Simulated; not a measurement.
# Pb2Pd4Y2, PBE: a self-consistent calculation at fixed positions

Program: an electronic-structure code (development build), plane waves with its own PAW datasets. The cell is strained, with displaced atoms. It was generated, and needn't be a real material.

## Input

Lengths are in Å, energies in eV and positions fractional. Keys for the starting density, mixing and convergence are left out.

```yaml
crystal:
  lattice:
    - [-3.393666, 0.109886, 3.353206]
    - [3.452119, -0.036277, 3.411659]
    - [-0.146163, 6.822, 0.073609]
  atoms:
    - { symbol: Pb, position: [0.033351, 0.974613, 0.003597] }
    - { symbol: Pb, position: [0.517248, 0.49436, 0.525807] }
    - { symbol: Pd, position: [0.996444, 0.533405, 0.259234] }
    - { symbol: Pd, position: [0.483596, 0.030476, 0.749294] }
    - { symbol: Pd, position: [0.994316, 0.467499, 0.763673] }
    - { symbol: Pd, position: [0.498544, 0.999726, 0.22606] }
    - { symbol: "Y", position: [0.03093, 0.988381, 0.514921] }
    - { symbol: "Y", position: [0.515751, 0.516042, 0.031386] }
kpoints:
  mp_grid: { grid: [4, 4, 3], shift: [0.5, 0.0, 0.0] }
magnetization:
  spin_polarized: false
scf:
  occupations: { method: fermi_dirac }
  lower_state_search: "off"
hamiltonian:
  pseudopotentials: { kind: paw }
  xc: pbe
basis:
  ecutwfc: 420
```

## Result

- Free energy: -59406.4286 eV per cell, -7425.8036 eV per atom (its zero depends on the PAW datasets)
- Energy extrapolated to zero smearing: -59406.3513 eV per cell
- Valence electrons: 122
- k-points at the start of the run: 24
- Spin: not polarised

Electrons near each atom are the smooth valence density's integral over a sphere (radii in Å: Pb 1.40, Pd 1.40, Y 1.40). The spheres may overlap, only waves up to 11 Å⁻¹ are summed, and the values aren't ionic charges.

| Atom | Electrons |
|---|---|
| Pb 1 | 12.21 |
| Pb 2 | 12.17 |
| Pd 3 | 17.36 |
| Pd 4 | 17.38 |
| Pd 5 | 17.34 |
| Pd 6 | 17.37 |
| Y 7 | 8.96 |
| Y 8 | 9.02 |

Long-wave Fourier components of the smooth valence density, as the integral over the cell of the density times exp(-iG·r), in electrons:

| h k l | d, Å | Re | Im |
|---|---|---|---|
| 0 0 1 | 6.816 | 2.88 | 0.90 |
| 0 1 0 | 4.853 | 0.24 | -0.06 |
| 1 0 0 | 4.767 | -0.23 | -2.62 |
| 1 0 1 | 3.993 | 4.77 | -0.83 |
| 0 1 -1 | 3.981 | -1.70 | 1.45 |
| 0 1 1 | 3.926 | 15.5 | 1.76 |
| 1 0 -1 | 3.825 | 2.41 | -1.07 |
| 1 -1 0 | 3.420 | -22.1 | -10.5 |
| 0 0 2 | 3.408 | -22.4 | -6.81 |
| 1 1 0 | 3.381 | -21.8 | -2.64 |
| 1 -1 1 | 3.111 | -3.43 | 0.83 |
| 1 1 1 | 3.056 | 1.72 | -0.03 |
| 1 -1 -1 | 3.006 | -1.16 | -0.65 |
| 1 1 -1 | 3.003 | -5.77 | -1.18 |

This state isn't known to be the ground state.
